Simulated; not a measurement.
# Cu2Zr2O8, r2SCAN: a self-consistent calculation at fixed positions

Program: an electronic-structure code (development build), plane waves with its own PAW datasets. The cell is disordered. It was generated, and needn't be a real material.

## Input

Lengths are in Å, energies in eV and positions fractional. Keys for the starting density, mixing and convergence are left out.

```yaml
crystal:
  lattice:
    - [5.014077, 0.245132, -1.005524]
    - [0.120216, 5.257441, -1.092728]
    - [-0.578765, 0.258792, 4.954123]
  atoms:
    - { symbol: Cu, position: [0.602666, 0.525388, 0.783278] }
    - { symbol: Cu, position: [0.891678, 0.103371, 0.820911] }
    - { symbol: Zr, position: [0.267858, 0.476557, 0.129419] }
    - { symbol: Zr, position: [0.157733, 0.025352, 0.391524] }
    - { symbol: O, position: [0.80297, 0.665445, 0.525479] }
    - { symbol: O, position: [0.147971, 0.631303, 0.560898] }
    - { symbol: O, position: [0.478974, 0.171822, 0.838435] }
    - { symbol: O, position: [0.346605, 0.876106, 0.848999] }
    - { symbol: O, position: [0.992482, 0.400347, 0.640247] }
    - { symbol: O, position: [0.839017, 0.69375, 0.195833] }
    - { symbol: O, position: [0.692586, 0.946636, 0.396588] }
    - { symbol: O, position: [0.668352, 0.955411, 0.050623] }
kpoints:
  mp_grid: { grid: [4, 4, 4], shift: [0.0, 0.5, 0.5] }
magnetization:
  spin_polarized: false
scf:
  occupations: { method: fermi_dirac }
  lower_state_search: "off"
hamiltonian:
  pseudopotentials: { kind: paw }
  xc: r2scan
basis:
  ecutwfc: 500
```

## Result

- Free energy: -26173.0323 eV per cell, -2181.0860 eV per atom (its zero depends on the PAW datasets)
- Energy extrapolated to zero smearing: -26172.9055 eV per cell
- Valence electrons: 110
- k-points at the start of the run: 32
- Spin: not polarised

Electrons near each atom are the smooth valence density's integral over a sphere (radii in Å: Cu 1.40, Zr 1.40, O 0.95). The spheres may overlap, only waves up to 11 Å⁻¹ are summed, and the values aren't ionic charges.

| Atom | Electrons |
|---|---|
| Cu 1 | 18.59 |
| Cu 2 | 18.70 |
| Zr 3 | 9.79 |
| Zr 4 | 9.81 |
| O 5 | 5.54 |
| O 6 | 5.58 |
| O 7 | 5.64 |
| O 8 | 5.52 |
| O 9 | 5.63 |
| O 10 | 5.62 |
| O 11 | 5.59 |
| O 12 | 5.55 |

Long-wave Fourier components of the smooth valence density, as its integral over the cell times exp(-iG·r), in electrons:

| h k l | d, Å | Re | Im |
|---|---|---|---|
| 0 1 0 | 5.296 | 0.69 | 2.21 |
| 1 0 0 | 4.864 | 3.78 | 14.8 |
| 0 0 1 | 4.717 | 5.03 | 26.0 |
| 1 0 -1 | 4.030 | 2.74 | 9.51 |
| 0 1 -1 | 3.768 | -8.45 | -2.14 |
| 1 1 0 | 3.705 | 8.47 | -2.32 |
| 1 1 -1 | 3.494 | -7.52 | -19.6 |
| 1 -1 0 | 3.471 | 13.4 | 9.08 |
| 0 1 1 | 3.319 | 14.5 | -13.0 |
| 1 -1 -1 | 2.981 | 3.95 | 8.39 |
| 1 0 1 | 2.976 | -23.6 | -0.82 |
| 0 2 0 | 2.648 | 26.1 | -18.7 |
| 1 -1 1 | 2.640 | 1.15 | 10.6 |
| 1 1 1 | 2.551 | 22.5 | 25.4 |

This state isn't known to be the ground state.
